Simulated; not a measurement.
# Hg2PtHf, r2SCAN: a self-consistent calculation at fixed positions

Program: an electronic-structure code (development build), plane waves with its own PAW datasets. The cell is a known structure type with other elements put in, then strained and with its atoms displaced. It was generated, and needn't be a real material.

## Input

Lengths are in Å, energies in eV and positions fractional. Keys for the starting density, mixing and convergence are left out.

```yaml
crystal:
  lattice:
    - [0.0023, 3.506702, 3.5128]
    - [3.492704, 0.000653, 3.514447]
    - [3.498996, 3.514641, -0.005638]
  atoms:
    - { symbol: Hg, position: [0.935418, 0.937344, 0.115765] }
    - { symbol: Hg, position: [0.728627, 0.71586, 0.850345] }
    - { symbol: Pt, position: [0.526862, 0.485398, 0.503371] }
    - { symbol: Hf, position: [0.142577, 0.317173, 0.26851] }
kpoints:
  mp_grid: { grid: [5, 5, 5], shift: [0.0, 0.0, 0.0] }
magnetization:
  spin_polarized: false
scf:
  occupations: { method: fermi_dirac }
  lower_state_search: "off"
hamiltonian:
  pseudopotentials: { kind: paw }
  xc: r2scan
basis:
  ecutwfc: 500
```

## Result

- Free energy: -55925.1023 eV per cell, -13981.2756 eV per atom (its zero depends on the PAW datasets)
- Energy extrapolated to zero smearing: -55925.0743 eV per cell
- Valence electrons: 84
- k-points at the start of the run: 63
- Spin: not polarised

Electrons near each atom are the smooth valence density's integral over a sphere (radii in Å: Hg 1.40, Pt 1.40, Hf 1.40). The spheres may overlap, only waves up to 11 Å⁻¹ are summed, and the values aren't ionic charges.

| Atom | Electrons |
|---|---|
| Hg 1 | 18.78 |
| Hg 2 | 18.67 |
| Pt 3 | 17.02 |
| Hf 4 | 23.93 |

Long-wave Fourier components of the smooth valence density, as its integral over the cell times exp(-iG·r), in electrons:

| h k l | d, Å | Re | Im |
|---|---|---|---|
| 0 0 1 | 4.057 | 4.47 | -17.7 |
| 1 1 1 | 4.049 | -5.34 | 7.91 |
| 0 1 0 | 4.048 | -11.1 | 0.98 |
| 1 0 0 | 4.045 | 11.3 | 7.59 |
| 1 1 0 | 3.516 | -9.41 | -0.45 |
| 1 0 1 | 3.510 | -2.87 | -10.3 |
| 0 1 1 | 3.495 | -3.46 | 11.7 |
| 0 1 -1 | 2.487 | 34.5 | 13.6 |
| 2 1 1 | 2.482 | 38.2 | 11.7 |
| 1 0 -1 | 2.480 | 31.1 | 25.9 |
| 1 1 2 | 2.480 | 38.3 | -15.2 |
| 1 2 1 | 2.477 | 42.7 | -0.32 |
| 1 -1 0 | 2.474 | 35.8 | 10.2 |
| 1 1 -1 | 2.121 | -9.01 | 1.52 |

This state isn't known to be the ground state.
